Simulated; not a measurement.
# Hf, PBE: a self-consistent calculation at fixed positions

Program: an electronic-structure code (development build), plane waves with its own PAW datasets. The system is an isolated atom, molecule or cluster in a periodic box.

## Input

Lengths are in Å, energies in eV and positions fractional. Keys for the starting density, mixing and convergence are left out.

```yaml
crystal:
  lattice:
    - [10.125344, 0.0, 0.0]
    - [0.0, 10.125344, 0.0]
    - [0.0, 0.0, 10.125344]
  atoms:
    - { symbol: Hf, position: [0.5, 0.5, 0.5], spin: 2.0 }
kpoints:
  mp_grid: { grid: [1, 1, 1], shift: [0.0, 0.0, 0.0] }
magnetization:
  spin_polarized: true
scf:
  occupations: { method: gaussian, width: 0.0157 }
hamiltonian:
  pseudopotentials: { kind: paw }
  xc: pbe
basis:
  ecutwfc: 420
```

## Result

- Free energy: -15714.9640 eV per cell, -15714.9640 eV per atom (its zero depends on the PAW datasets)
- Energy extrapolated to zero smearing: -15714.9640 eV per cell
- Valence electrons: 26
- k-points at the start of the run: 1
- Spin: collinear
- Total spin moment of the cell: about 2.0 μB

Electrons near each atom are the smooth valence density's integral over a sphere (radii in Å: Hf 1.40). The spheres may overlap, only waves up to 11 Å⁻¹ are summed, and the values aren't ionic charges. The spin moments are the program's own, from other spheres that don't overlap.

| Atom | Electrons | Spin moment, μB |
|---|---|---|
| Hf 1 | 23.69 | 2.00 |

Long-wave Fourier components of the smooth valence density, as its integral over the cell times exp(-iG·r), in electrons:

| h k l | d, Å | Re | Im |
|---|---|---|---|
| 0 0 1 | 10.125 | -24.8 | 0.00 |
| 0 1 0 | 10.125 | -24.8 | 0.00 |
| 1 0 0 | 10.125 | -24.8 | 0.00 |
| 0 1 1 | 7.160 | 23.7 | 0.00 |
| 0 1 -1 | 7.160 | 23.7 | 0.00 |
| 1 0 1 | 7.160 | 23.7 | 0.00 |
| 1 0 -1 | 7.160 | 23.7 | 0.00 |
| 1 1 0 | 7.160 | 23.7 | 0.00 |
| 1 -1 0 | 7.160 | 23.7 | 0.00 |
| 1 1 1 | 5.846 | -22.8 | 0.00 |
| 1 1 -1 | 5.846 | -22.8 | 0.00 |
| 1 -1 1 | 5.846 | -22.8 | 0.00 |
| 1 -1 -1 | 5.846 | -22.8 | 0.00 |
| 0 0 2 | 5.063 | 22.0 | 0.00 |

This state isn't known to be the ground state.
